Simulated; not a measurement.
# In2Tm4, r2SCAN +U: a self-consistent calculation at fixed positions

Program: an electronic-structure code (development build), plane waves with its own PAW datasets. The cell matches entry 1538933 of the Crystallography Open Database, at 1.024 times its volume per atom.

## Input

Lengths are in Å, energies in eV and positions fractional. Keys for the starting density, mixing and convergence are left out.

```yaml
crystal:
  lattice:
    - [5.31614883, 0.0, 0.0]
    - [-2.65807441, 4.60392197, 0.0]
    - [0.0, 0.0, 6.6739138]
  atoms:
    - { symbol: In, position: [0.3333, 0.6667, 0.25] }
    - { symbol: In, position: [0.6666, 0.3333, 0.75] }
    - { symbol: Tm, position: [0.3333, 0.6667, 0.75] }
    - { symbol: Tm, position: [0.6666, 0.3333, 0.25] }
    - { symbol: Tm, position: [0.0, 0.0, 0.0] }
    - { symbol: Tm, position: [0.0, 0.0, 0.5] }
kpoints:
  mp_grid: { grid: [4, 4, 3], shift: [0.0, 0.0, 0.0] }
magnetization:
  spin_polarized: true
scf:
  occupations: { method: fermi_dirac }
hamiltonian:
  pseudopotentials: { kind: paw }
  xc: r2scan
  hubbard:
    projectors: all-electron-ortho-atomic
    sites: [{ species: Tm, l: f, u: 3.44, j: 0.62 }]
basis:
  ecutwfc: 500
```

## Result

- Free energy: -62917.4057 eV per cell, -10486.2343 eV per atom (its zero depends on the PAW datasets)
- Energy extrapolated to zero smearing: -62917.2510 eV per cell
- Valence electrons: 118
- k-points at the start of the run: 26 (the crystal's symmetry wasn't imposed)
- Spin: collinear
- Total spin moment of the cell: about 7.1 μB

Electrons near each atom are the smooth valence density's integral over a sphere (radii in Å: In 1.40, Tm 1.40). The spheres may overlap, only waves up to 11 Å⁻¹ are summed, and the values aren't ionic charges. The spin moments are the program's own, from other spheres that don't overlap.

| Atom | Electrons | Spin moment, μB |
|---|---|---|
| In 1 | 11.60 | -0.01 |
| In 2 | 11.60 | -0.01 |
| Tm 3 | 20.71 | 1.77 |
| Tm 4 | 20.71 | 1.77 |
| Tm 5 | 20.68 | 1.75 |
| Tm 6 | 20.68 | 1.75 |

Long-wave Fourier components of the smooth valence density, as its integral over the cell times exp(-iG·r), in electrons:

| h k l | d, Å | Re | Im |
|---|---|---|---|
| 0 1 0 | 4.604 | 8.81 | 0.00 |
| 1 0 0 | 4.604 | 8.80 | -0.01 |
| 1 -1 0 | 4.604 | 8.80 | -0.01 |
| 0 1 1 | 3.790 | -14.6 | 0.00 |
| 0 1 -1 | 3.790 | 14.6 | 0.00 |
| 1 0 1 | 3.790 | 14.6 | 0.00 |
| 1 0 -1 | 3.790 | -14.6 | 0.00 |
| 1 -1 1 | 3.790 | -14.6 | 0.00 |
| 1 -1 -1 | 3.790 | 14.6 | 0.00 |
| 0 0 2 | 3.337 | -16.7 | 0.00 |
| 0 1 2 | 2.702 | 50.6 | 0.00 |
| 0 1 -2 | 2.702 | 50.6 | 0.00 |
| 1 0 2 | 2.702 | 50.6 | 0.00 |
| 1 0 -2 | 2.702 | 50.6 | 0.00 |

This state isn't known to be the ground state. An open f shell has many self-consistent states, and a run often ends in a higher one.
